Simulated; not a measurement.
# Ba2Sb2Li2, r2SCAN0: a self-consistent calculation at fixed positions

Program: an electronic-structure code (development build), plane waves with its own PAW datasets. The cell is strained, with displaced atoms. It was generated, and needn't be a real material.

## Input

Lengths are in Å, energies in eV and positions fractional. Keys for the starting density, mixing and convergence are left out.

```yaml
crystal:
  lattice:
    - [4.775075, -0.101138, 0.02241]
    - [-2.475126, 4.297795, 0.104963]
    - [0.041241, 0.246852, 8.81837]
  atoms:
    - { symbol: Ba, position: [0.007153, 0.992643, 2.7e-05] }
    - { symbol: Ba, position: [0.992727, 0.994527, 0.500729] }
    - { symbol: Sb, position: [0.673997, 0.333509, 0.248896] }
    - { symbol: Sb, position: [0.339399, 0.682998, 0.751218] }
    - { symbol: Li, position: [0.323094, 0.664614, 0.251875] }
    - { symbol: Li, position: [0.668721, 0.340186, 0.753198] }
kpoints:
  mp_grid: { grid: [3, 3, 1], shift: [0, 0, 0] }
magnetization:
  spin_polarized: false
scf:
  occupations: { method: fermi_dirac }
hamiltonian:
  pseudopotentials: { kind: paw }
  xc: r2scan0
basis:
  ecutwfc: 500
```

## Result

The hybrid ran on the mesh above. Its free energy and density were then corrected to a 5×4×2 mesh, by adding the change that an r2SCAN run showed between the two meshes.

- Free energy: -25344.7286 eV per cell, -4224.1214 eV per atom (its zero depends on the PAW datasets)
- Valence electrons: 56
- k-points at the start of the run: 5
- Spin: not polarised

Electrons near each atom are the smooth valence density's integral over a sphere (radii in Å: Ba 1.40, Sb 1.40, Li 1.40). The spheres may overlap, only waves up to 11 Å⁻¹ are summed, and the values aren't ionic charges.

| Atom | Electrons |
|---|---|
| Ba 1 | 7.35 |
| Ba 2 | 7.35 |
| Sb 3 | 13.27 |
| Sb 4 | 13.27 |
| Li 5 | 2.69 |
| Li 6 | 2.68 |

Long-wave Fourier components of the smooth valence density, as the integral over the cell of the density times exp(-iG·r), in electrons:

| h k l | d, Å | Re | Im |
|---|---|---|---|
| 0 0 1 | 8.808 | 0.23 | 0.04 |
| 0 0 2 | 4.404 | -16.3 | 0.10 |
| 0 1 0 | 4.239 | -1.69 | 1.02 |
| 1 -1 0 | 4.236 | -3.75 | -0.65 |
| 1 0 0 | 4.085 | -2.49 | 0.42 |
| 0 1 1 | 3.906 | -16.0 | 0.99 |
| 1 -1 -1 | 3.844 | 14.4 | -0.54 |
| 1 -1 1 | 3.791 | -14.5 | -0.55 |
| 1 0 1 | 3.759 | 14.7 | -1.23 |
| 0 1 -1 | 3.740 | 15.2 | -0.94 |
| 1 0 -1 | 3.656 | -14.5 | 0.47 |
| 0 1 2 | 3.143 | 17.6 | -0.27 |
| 1 -1 -2 | 3.080 | 19.2 | 0.00 |
| 1 0 2 | 3.051 | 17.9 | -0.43 |

This state isn't known to be the ground state.
